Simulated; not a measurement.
# NSe2Cl6Zn, a composed functional: a self-consistent calculation at fixed positions

Program: an electronic-structure code (development build), plane waves with its own PAW datasets. The cell is a known structure type with other elements put in, at an estimated volume. It was generated, and needn't be a real material.

## Input

Lengths are in Å, energies in eV and positions fractional. Keys for the starting density, mixing and convergence are left out.

```yaml
crystal:
  lattice:
    - [0.0, 0.0, 7.034119]
    - [4.625903, -3.967761, 3.51706]
    - [4.625903, 3.967761, -3.51706]
  atoms:
    - { symbol: "N", position: [0.0, 0.5, 0.5] }
    - { symbol: Se, position: [0.1834, 0.3166, 0.6834] }
    - { symbol: Se, position: [0.8166, 0.6834, 0.3166] }
    - { symbol: Cl, position: [0.2947, 0.7053, 0.2947] }
    - { symbol: Cl, position: [0.7053, 0.2947, 0.7053] }
    - { symbol: Zn, position: [0.0, 0.0, 0.0] }
    - { symbol: Cl, position: [0.2389, 0.1778, 0.1778] }
    - { symbol: Cl, position: [0.2389, 0.8222, 0.8222] }
    - { symbol: Cl, position: [0.7611, 0.1778, 0.1778] }
    - { symbol: Cl, position: [0.7611, 0.8222, 0.8222] }
kpoints:
  mp_grid: { grid: [2, 2, 2], shift: [0, 0, 0] }
magnetization:
  spin_polarized: false
scf:
  occupations: { method: fermi_dirac }
hamiltonian:
  pseudopotentials: { kind: paw }
  xc:
    exchange: pbe
    correlation: pbe
    exx: [{ coeff: 0.359, omega: 0.686 }, { coeff: 0.037 }]
basis:
  ecutwfc: 420
```

## Result

The hybrid ran on the mesh above. Its free energy and density were then corrected to a 4×3×3 mesh, by adding the change that a PBE run showed between the two meshes.

- Free energy: -21121.0197 eV per cell, -2112.1020 eV per atom (its zero depends on the PAW datasets)
- Valence electrons: 91
- k-points at the start of the run: 5
- Spin: not polarised

Electrons near each atom are the smooth valence density's integral over a sphere (radii in Å: N 1.02, Se 1.40, Cl 1.28, Zn 1.40). The spheres may overlap, only waves up to 11 Å⁻¹ are summed, and the values aren't ionic charges.

| Atom | Electrons |
|---|---|
| N 1 | 6.21 |
| Se 2 | 15.95 |
| Se 3 | 15.95 |
| Cl 4 | 6.06 |
| Cl 5 | 6.06 |
| Zn 6 | 11.51 |
| Cl 7 | 6.11 |
| Cl 8 | 6.11 |
| Cl 9 | 6.11 |
| Cl 10 | 6.11 |

Long-wave Fourier components of the smooth valence density, as its integral over the cell times exp(-iG·r), in electrons:

| h k l | d, Å | Re | Im |
|---|---|---|---|
| 0 0 1 | 6.023 | 1.88 | 0.00 |
| 0 1 0 | 6.023 | 1.88 | 0.00 |
| 1 0 -1 | 5.599 | -9.30 | 0.00 |
| 1 1 0 | 5.599 | -9.30 | 0.00 |
| 1 0 0 | 5.264 | 24.2 | 0.00 |
| 1 1 -1 | 5.264 | 24.2 | 0.00 |
| 0 1 1 | 4.626 | 37.6 | 0.00 |
| 0 1 -1 | 3.968 | 7.68 | 0.00 |
| 2 1 -1 | 3.517 | 27.6 | 0.00 |
| 1 2 0 | 3.475 | 19.1 | 0.00 |
| 1 0 -2 | 3.475 | 19.1 | 0.00 |
| 1 1 1 | 3.475 | 19.1 | 0.00 |
| 1 -1 -1 | 3.475 | 19.1 | 0.00 |
| 1 2 -1 | 3.237 | 14.0 | 0.00 |

This state isn't known to be the ground state.
